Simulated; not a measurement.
# OH2, RPBE: a self-consistent calculation at fixed positions

Program: an electronic-structure code (development build), plane waves with its own PAW datasets. The system is an isolated atom, molecule or cluster in a periodic box.

## Input

Lengths are in Å, energies in eV and positions fractional. Keys for the starting density, mixing and convergence are left out.

```yaml
crystal:
  lattice:
    - [11.734103, 0.0, 0.0]
    - [0.0, 12.45231, 0.0]
    - [0.0, 0.0, 11.796731]
  atoms:
    - { symbol: O, position: [0.526182971, 0.49244164, 0.506857956] }
    - { symbol: H, position: [0.486698514, 0.55351113, 0.52869841] }
    - { symbol: H, position: [0.473817029, 0.44648887, 0.47130159] }
kpoints:
  mp_grid: { grid: [1, 1, 1], shift: [0.0, 0.0, 0.0] }
magnetization:
  spin_polarized: true
scf:
  occupations: { method: fermi_dirac }
hamiltonian:
  pseudopotentials: { kind: paw }
  xc: rpbe
total_charge: 1
basis:
  ecutwfc: 420
```

## Result

- Free energy: -590.2436 eV per cell, -196.7479 eV per atom (its zero depends on the PAW datasets)
- Energy extrapolated to zero smearing: -590.2436 eV per cell
- Valence electrons: 7
- k-points at the start of the run: 1
- Spin: collinear
- Total spin moment of the cell: about 1.0 μB

Electrons near each atom are the smooth valence density's integral over a sphere (radii in Å: O 0.95, H 0.66). The spheres may overlap, only waves up to 11 Å⁻¹ are summed, and the values aren't ionic charges. The spin moments are the program's own, from other spheres that don't overlap.

| Atom | Electrons | Spin moment, μB |
|---|---|---|
| O 1 | 5.66 | 0.31 |
| H 2 | 1.12 | -0.01 |
| H 3 | 1.08 | -0.01 |

Long-wave Fourier components of the smooth valence density, as its integral over the cell times exp(-iG·r), in electrons:

| h k l | d, Å | Re | Im |
|---|---|---|---|
| 0 1 0 | 12.452 | -6.81 | -0.28 |
| 0 0 1 | 11.797 | -6.84 | 0.25 |
| 1 0 0 | 11.734 | -6.76 | 0.82 |
| 0 1 1 | 8.564 | 6.61 | 0.02 |
| 0 1 -1 | 8.564 | 6.71 | 0.52 |
| 1 1 0 | 8.540 | 6.62 | -0.54 |
| 1 -1 0 | 8.540 | 6.54 | -1.07 |
| 1 0 1 | 8.319 | 6.55 | -1.05 |
| 1 0 -1 | 8.319 | 6.66 | -0.56 |
| 1 1 1 | 6.918 | -6.36 | 0.78 |
| 1 1 -1 | 6.918 | -6.56 | 0.29 |
| 1 -1 1 | 6.918 | -6.39 | 1.28 |
| 1 -1 -1 | 6.918 | -6.40 | 0.82 |
| 0 2 0 | 6.226 | 6.28 | 0.52 |

This state isn't known to be the ground state.
